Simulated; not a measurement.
# AgKNa2O2, a composed functional: a self-consistent calculation at fixed positions

Program: an electronic-structure code (development build), plane waves with its own PAW datasets. The cell is a known structure type with other elements put in, at an estimated volume. It was generated, and needn't be a real material.

## Input

Lengths are in Å, energies in eV and positions fractional. Keys for the starting density, mixing and convergence are left out.

```yaml
crystal:
  lattice:
    - [0.0, 4.479028, 0.0]
    - [4.479028, 0.0, 0.0]
    - [2.239514, 2.239514, -5.636827]
  atoms:
    - { symbol: Ag, position: [0.0, 0.0, 0.0] }
    - { symbol: K, position: [0.581, 0.581, 0.838] }
    - { symbol: Na, position: [0.266, 0.766, 0.468] }
    - { symbol: Na, position: [0.766, 0.266, 0.468] }
    - { symbol: O, position: [0.833, 0.833, 0.334] }
    - { symbol: O, position: [0.159, 0.159, 0.682] }
kpoints:
  mp_grid: { grid: [3, 3, 2], shift: [0, 0, 0] }
magnetization:
  spin_polarized: false
scf:
  occupations: { method: fermi_dirac }
hamiltonian:
  pseudopotentials: { kind: paw }
  xc: { preset: r2scan0, exx: 0.262 }
basis:
  ecutwfc: 500
```

## Result

The hybrid ran on the mesh above. Its free energy and density were then corrected to a 4×4×3 mesh, by adding the change that an r2SCAN run showed between the two meshes.

- Free energy: -13259.0368 eV per cell, -2209.8395 eV per atom (its zero depends on the PAW datasets)
- Valence electrons: 58
- k-points at the start of the run: 8
- Spin: not polarised

Electrons near each atom are the smooth valence density's integral over a sphere (radii in Å: Ag 1.40, K 1.40, Na 1.40, O 0.95). The spheres may overlap, only waves up to 11 Å⁻¹ are summed, and the values aren't ionic charges.

| Atom | Electrons |
|---|---|
| Ag 1 | 18.90 |
| K 2 | 7.84 |
| Na 3 | 8.34 |
| Na 4 | 8.34 |
| O 5 | 5.72 |
| O 6 | 5.73 |

Long-wave Fourier components of the smooth valence density, as its integral over the cell times exp(-iG·r), in electrons:

| h k l | d, Å | Re | Im |
|---|---|---|---|
| 0 0 1 | 5.637 | -0.53 | 3.26 |
| 0 1 0 | 4.162 | 15.3 | 3.27 |
| 0 1 1 | 4.162 | 15.3 | -3.27 |
| 1 0 0 | 4.162 | 15.3 | 3.27 |
| 1 0 1 | 4.162 | 15.3 | -3.27 |
| 1 1 1 | 3.167 | 14.2 | 0.00 |
| 1 -1 0 | 3.167 | 14.2 | 0.00 |
| 0 1 2 | 2.879 | 3.10 | -4.19 |
| 0 1 -1 | 2.879 | 3.10 | 4.19 |
| 1 0 2 | 2.879 | 3.10 | -4.19 |
| 1 0 -1 | 2.879 | 3.10 | 4.19 |
| 0 0 2 | 2.818 | 17.1 | 9.91 |
| 1 1 0 | 2.761 | 22.9 | -6.76 |
| 1 1 2 | 2.761 | 22.9 | 6.76 |

This state isn't known to be the ground state.
